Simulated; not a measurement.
# BaVSnH, a composed functional: a self-consistent calculation at fixed positions

Program: an electronic-structure code (development build), plane waves with its own PAW datasets. The cell is a known structure type with other elements put in, at an estimated volume. It was generated, and needn't be a real material.

## Input

Lengths are in Å, energies in eV and positions fractional. Keys for the starting density, mixing and convergence are left out.

```yaml
crystal:
  lattice:
    - [2.225886, 3.855346, 0.0]
    - [-2.225886, 3.855346, 0.0]
    - [0.0, 0.0, 5.344435]
  atoms:
    - { symbol: Ba, position: [0.0, 0.0, 0.0] }
    - { symbol: V, position: [0.66667, 0.66666, 0.5395] }
    - { symbol: Sn, position: [0.33333, 0.33334, 0.4551] }
    - { symbol: H, position: [0.66667, 0.66666, 0.8703] }
kpoints:
  mp_grid: { grid: [5, 5, 4], shift: [0.0, 0.0, 0.0] }
magnetization:
  spin_polarized: false
scf:
  occupations: { method: fermi_dirac }
  lower_state_search: "off"
hamiltonian:
  pseudopotentials: { kind: paw }
  xc: { exchange: rpw86, correlation: pbe }
basis:
  ecutwfc: 420
```

## Result

- Free energy: -15029.3684 eV per cell, -3757.3421 eV per atom (its zero depends on the PAW datasets)
- Energy extrapolated to zero smearing: -15029.2483 eV per cell
- Valence electrons: 38
- k-points at the start of the run: 17
- Spin: not polarised

Electrons near each atom are the smooth valence density's integral over a sphere (radii in Å: Ba 1.40, V 1.40, Sn 1.40, H 0.66). The spheres may overlap, only waves up to 11 Å⁻¹ are summed, and the values aren't ionic charges.

| Atom | Electrons |
|---|---|
| Ba 1 | 7.38 |
| V 2 | 12.14 |
| Sn 3 | 12.55 |
| H 4 | 0.70 |

Long-wave Fourier components of the smooth valence density, as its integral over the cell times exp(-iG·r), in electrons:

| h k l | d, Å | Re | Im |
|---|---|---|---|
| 0 0 1 | 5.344 | -14.5 | 0.17 |
| 0 1 0 | 3.855 | -5.23 | 0.60 |
| 1 0 0 | 3.855 | -5.23 | 0.60 |
| 1 1 0 | 3.855 | -5.23 | -0.60 |
| 1 1 1 | 3.127 | 16.0 | -0.54 |
| 1 1 -1 | 3.127 | 7.26 | -0.19 |
| 0 1 1 | 3.127 | 7.26 | 0.19 |
| 0 1 -1 | 3.127 | 16.0 | 0.54 |
| 1 0 1 | 3.127 | 7.26 | 0.19 |
| 1 0 -1 | 3.127 | 16.0 | 0.54 |
| 0 0 2 | 2.672 | 15.5 | 1.08 |
| 1 2 0 | 2.226 | 14.5 | 0.00 |
| 1 -1 0 | 2.226 | 14.5 | 0.00 |
| 2 1 0 | 2.226 | 14.5 | 0.00 |

This state isn't known to be the ground state.
